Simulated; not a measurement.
# Br2Li2O4H8, PBE: a self-consistent calculation at fixed positions

Program: an electronic-structure code (development build), plane waves with its own PAW datasets. The cell is disordered. It was generated, and needn't be a real material.

## Input

Lengths are in Å, energies in eV and positions fractional. Keys for the starting density, mixing and convergence are left out.

```yaml
crystal:
  lattice:
    - [5.240532, 0.501646, -0.076359]
    - [1.167931, 6.404122, 0.999205]
    - [-0.090532, -0.427603, 5.959035]
  atoms:
    - { symbol: Br, position: [0.702808, 0.870322, 0.234895] }
    - { symbol: Br, position: [0.489329, 0.553447, 0.505702] }
    - { symbol: Li, position: [0.855578, 0.28364, 0.193907] }
    - { symbol: Li, position: [0.20262, 0.508966, 0.930863] }
    - { symbol: O, position: [0.995665, 0.541273, 0.496403] }
    - { symbol: O, position: [0.880055, 0.034697, 0.582983] }
    - { symbol: O, position: [0.618048, 0.670514, 0.894288] }
    - { symbol: O, position: [0.250994, 0.212131, 0.523541] }
    - { symbol: H, position: [0.17205, 0.836402, 0.303195] }
    - { symbol: H, position: [0.858427, 0.840723, 0.864237] }
    - { symbol: H, position: [0.196326, 0.844494, 0.725141] }
    - { symbol: H, position: [0.776425, 0.094072, 0.87932] }
    - { symbol: H, position: [0.198502, 0.856162, 0.033161] }
    - { symbol: H, position: [0.409326, 0.251755, 0.24428] }
    - { symbol: H, position: [0.872636, 0.314547, 0.726342] }
    - { symbol: H, position: [0.185409, 0.094553, 0.933617] }
kpoints:
  mp_grid: { grid: [4, 3, 3], shift: [0.5, 0.0, 0.5] }
magnetization:
  spin_polarized: false
scf:
  occupations: { method: fermi_dirac }
  lower_state_search: "off"
hamiltonian:
  pseudopotentials: { kind: paw }
  xc: pbe
basis:
  ecutwfc: 420
```

## Result

- Free energy: -8346.7921 eV per cell, -521.6745 eV per atom (its zero depends on the PAW datasets)
- Energy extrapolated to zero smearing: -8346.6600 eV per cell
- Valence electrons: 52
- k-points at the start of the run: 18
- Spin: not polarised

Electrons near each atom are the smooth valence density's integral over a sphere (radii in Å: Br 1.40, Li 1.40, O 0.95, H 0.66). The spheres may overlap, only waves up to 11 Å⁻¹ are summed, and the values aren't ionic charges.

| Atom | Electrons |
|---|---|
| Br 1 | 5.76 |
| Br 2 | 5.78 |
| Li 3 | 2.27 |
| Li 4 | 2.25 |
| O 5 | 5.22 |
| O 6 | 5.21 |
| O 7 | 5.26 |
| O 8 | 5.17 |
| H 9 | 0.42 |
| H 10 | 0.39 |
| H 11 | 0.37 |
| H 12 | 0.43 |
| H 13 | 0.48 |
| H 14 | 0.45 |
| H 15 | 0.37 |
| H 16 | 0.45 |

Long-wave Fourier components of the smooth valence density, as its integral over the cell times exp(-iG·r), in electrons:

| h k l | d, Å | Re | Im |
|---|---|---|---|
| 0 1 0 | 6.320 | -2.63 | 3.66 |
| 0 0 1 | 5.946 | -11.3 | 1.82 |
| 1 0 0 | 5.065 | 2.52 | 4.75 |
| 1 1 0 | 4.608 | -3.64 | -1.30 |
| 0 1 1 | 4.545 | 1.49 | 4.80 |
| 0 1 -1 | 4.144 | 1.73 | 8.21 |
| 1 0 -1 | 3.975 | -7.06 | 2.82 |
| 1 0 1 | 3.747 | -4.25 | 4.52 |
| 1 1 1 | 3.665 | 3.45 | -0.30 |
| 1 1 -1 | 3.620 | -0.64 | -6.92 |
| 1 -1 0 | 3.515 | 9.55 | 8.23 |
| 0 2 0 | 3.160 | 2.51 | -6.99 |
| 1 -1 -1 | 3.157 | -0.85 | -3.28 |
| 1 2 0 | 3.082 | 4.84 | 3.71 |

This state isn't known to be the ground state.
